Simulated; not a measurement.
# Zn2ISm, PBE: a self-consistent calculation at fixed positions

Program: an electronic-structure code (development build), plane waves with its own PAW datasets. The cell is a known structure type with other elements put in, at an estimated volume. It was generated, and needn't be a real material.

## Input

Lengths are in Å, energies in eV and positions fractional. Keys for the starting density, mixing and convergence are left out.

```yaml
crystal:
  lattice:
    - [1.867455, 3.234525, 0.0]
    - [-1.867455, 3.234525, 0.0]
    - [0.0, -2.156347, 6.770284]
  atoms:
    - { symbol: Zn, position: [0.22, 0.22, 0.66] }
    - { symbol: Zn, position: [0.78, 0.78, 0.34] }
    - { symbol: I, position: [0.0, 0.0, 0.0] }
    - { symbol: Sm, position: [0.5, 0.5, 0.5] }
kpoints:
  mp_grid: { grid: [6, 6, 3], shift: [0.5, 0.5, 0.0] }
magnetization:
  spin_polarized: false
scf:
  occupations: { method: cold, width: 0.0291 }
  lower_state_search: "off"
hamiltonian:
  pseudopotentials: { kind: paw }
  xc: pbe
basis:
  ecutwfc: 420
```

## Result

- Free energy: -22385.9132 eV per cell, -5596.4783 eV per atom (its zero depends on the PAW datasets)
- Energy extrapolated to zero smearing: -22385.9136 eV per cell
- Valence electrons: 57
- k-points at the start of the run: 33
- Spin: not polarised

Electrons near each atom are the smooth valence density's integral over a sphere (radii in Å: Zn 1.40, I 1.40, Sm 1.40). The spheres may overlap, only waves up to 11 Å⁻¹ are summed, and the values aren't ionic charges.

| Atom | Electrons |
|---|---|
| Zn 1 | 11.80 |
| Zn 2 | 11.80 |
| I 3 | 15.04 |
| Sm 4 | 14.41 |

Long-wave Fourier components of the smooth valence density, as its integral over the cell times exp(-iG·r), in electrons:

| h k l | d, Å | Re | Im |
|---|---|---|---|
| 0 0 1 | 6.770 | -10.7 | 0.00 |
| 0 0 2 | 3.385 | 13.6 | 0.00 |
| 1 1 -1 | 3.194 | 4.80 | 0.00 |
| 0 1 0 | 3.194 | 4.80 | 0.00 |
| 1 0 0 | 3.194 | 4.80 | 0.00 |
| 0 1 -1 | 3.082 | 3.27 | 0.00 |
| 1 1 0 | 3.082 | 3.28 | 0.00 |
| 1 0 -1 | 3.082 | 3.27 | 0.00 |
| 0 1 1 | 2.728 | 28.6 | 0.00 |
| 1 1 -2 | 2.728 | 28.6 | 0.00 |
| 1 0 1 | 2.728 | 28.6 | 0.00 |
| 0 1 -2 | 2.530 | 13.6 | 0.00 |
| 1 1 1 | 2.530 | 13.6 | 0.00 |
| 1 0 -2 | 2.530 | 13.6 | 0.00 |

This state isn't known to be the ground state.
